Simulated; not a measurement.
# SnB2O6, r2SCAN: a self-consistent calculation at fixed positions

Program: an electronic-structure code (development build), plane waves with its own PAW datasets. The cell is a crystal's, with a point defect. It was generated, and needn't be a real material.

## Input

Lengths are in Å, energies in eV and positions fractional. Keys for the starting density, mixing and convergence are left out.

```yaml
crystal:
  lattice:
    - [2.490045, 4.309584, -0.003844]
    - [-2.505378, 4.318437, 0.017064]
    - [-2.523336, 1.450848, 5.527403]
  atoms:
    - { symbol: Sn, position: [0.492491, 0.026612, 0.494979] }
    - { symbol: B, position: [0.243625, 0.52773, 0.702256] }
    - { symbol: B, position: [0.746524, 0.480366, 0.293885] }
    - { symbol: O, position: [0.508068, 0.20309, 0.72758] }
    - { symbol: O, position: [0.266156, 0.791473, 0.720835] }
    - { symbol: O, position: [0.943397, 0.545924, 0.730985] }
    - { symbol: O, position: [0.489314, 0.772906, 0.284329] }
    - { symbol: O, position: [0.721939, 0.210836, 0.286613] }
    - { symbol: O, position: [0.062094, 0.441086, 0.268021] }
kpoints:
  mp_grid: { grid: [4, 5, 3], shift: [0.0, 0.0, 0.5] }
magnetization:
  spin_polarized: false
scf:
  occupations: { method: fermi_dirac }
  lower_state_search: "off"
hamiltonian:
  pseudopotentials: { kind: paw }
  xc: r2scan
basis:
  ecutwfc: 500
```

## Result

- Free energy: -9760.9772 eV per cell, -1084.5530 eV per atom (its zero depends on the PAW datasets)
- Energy extrapolated to zero smearing: -9760.8423 eV per cell
- Valence electrons: 56
- k-points at the start of the run: 31
- Spin: not polarised

Electrons near each atom are the smooth valence density's integral over a sphere (radii in Å: Sn 1.40, B 1.15, O 0.95). The spheres may overlap, only waves up to 11 Å⁻¹ are summed, and the values aren't ionic charges.

| Atom | Electrons |
|---|---|
| Sn 1 | 12.57 |
| B 2 | 4.50 |
| B 3 | 4.68 |
| O 4 | 5.77 |
| O 5 | 5.71 |
| O 6 | 5.65 |
| O 7 | 5.78 |
| O 8 | 5.79 |
| O 9 | 5.70 |

Long-wave Fourier components of the smooth valence density, as its integral over the cell times exp(-iG·r), in electrons:

| h k l | d, Å | Re | Im |
|---|---|---|---|
| 0 0 1 | 5.515 | -17.8 | -0.27 |
| 0 1 1 | 4.198 | -12.3 | 1.95 |
| 1 1 0 | 4.171 | -11.7 | 1.10 |
| 1 0 0 | 4.171 | -12.0 | -0.77 |
| 1 0 -1 | 3.836 | 2.03 | -0.43 |
| 1 1 1 | 3.830 | 0.39 | -1.27 |
| 0 1 0 | 3.822 | 1.57 | -1.77 |
| 0 1 2 | 3.004 | 15.4 | -0.49 |
| 1 1 -1 | 2.981 | 14.4 | -0.39 |
| 1 0 1 | 2.978 | 15.9 | 0.83 |
| 0 0 2 | 2.757 | -17.8 | 1.35 |
| 1 0 -2 | 2.633 | -2.48 | 1.27 |
| 1 1 2 | 2.629 | -2.66 | 0.83 |
| 0 1 -1 | 2.618 | -3.54 | 0.73 |

This state isn't known to be the ground state.
